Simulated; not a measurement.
# Mn4F2, r2SCAN: a self-consistent calculation at fixed positions

Program: an electronic-structure code (development build), plane waves with its own PAW datasets. The cell is a known structure type with other elements put in, at an estimated volume. It was generated, and needn't be a real material.

## Input

Lengths are in Å, energies in eV and positions fractional. Keys for the starting density, mixing and convergence are left out.

```yaml
crystal:
  lattice:
    - [0.0, 3.25699, 3.25699]
    - [3.25699, 0.0, 3.25699]
    - [3.25699, 3.25699, 0.0]
  atoms:
    - { symbol: Mn, position: [0.625, 0.625, 0.625] }
    - { symbol: Mn, position: [0.125, 0.625, 0.625] }
    - { symbol: Mn, position: [0.625, 0.625, 0.125] }
    - { symbol: Mn, position: [0.625, 0.125, 0.625] }
    - { symbol: F, position: [0.0, 0.0, 0.0] }
    - { symbol: F, position: [0.25, 0.25, 0.25] }
kpoints:
  mp_grid: { grid: [5, 5, 5], shift: [0.0, 0.0, 0.0] }
magnetization:
  spin_polarized: false
scf:
  occupations: { method: fermi_dirac }
  lower_state_search: "off"
hamiltonian:
  pseudopotentials: { kind: paw }
  xc: r2scan
basis:
  ecutwfc: 500
```

## Result

- Free energy: -17224.0599 eV per cell, -2870.6766 eV per atom (its zero depends on the PAW datasets)
- Energy extrapolated to zero smearing: -17223.9367 eV per cell
- Valence electrons: 74
- k-points at the start of the run: 10
- Spin: not polarised

Electrons near each atom are the smooth valence density's integral over a sphere (radii in Å: Mn 1.40, F 0.96). The spheres may overlap, only waves up to 11 Å⁻¹ are summed, and the values aren't ionic charges.

| Atom | Electrons |
|---|---|
| Mn 1 | 14.99 |
| Mn 2 | 14.99 |
| Mn 3 | 14.99 |
| Mn 4 | 14.99 |
| F 5 | 6.63 |
| F 6 | 6.63 |

Long-wave Fourier components of the smooth valence density, as its integral over the cell times exp(-iG·r), in electrons:

| h k l | d, Å | Re | Im |
|---|---|---|---|
| 0 1 0 | 3.761 | -10.6 | 10.6 |
| 1 0 0 | 3.761 | -10.6 | 10.6 |
| 0 0 1 | 3.761 | -10.6 | 10.6 |
| 1 1 1 | 3.761 | -10.6 | -10.6 |
| 1 -1 0 | 2.303 | 9.49 | 0.00 |
| 0 1 -1 | 2.303 | 9.49 | 0.00 |
| 1 0 -1 | 2.303 | 9.49 | 0.00 |
| 1 2 1 | 2.303 | 9.49 | 0.00 |
| 2 1 1 | 2.303 | 9.49 | 0.00 |
| 1 1 2 | 2.303 | 9.49 | 0.00 |
| 1 -1 1 | 1.964 | 14.2 | -14.2 |
| 1 -1 -1 | 1.964 | 14.2 | 14.2 |
| 0 1 2 | 1.964 | 14.2 | 14.2 |
| 0 2 1 | 1.964 | 14.2 | 14.2 |

This state isn't known to be the ground state.
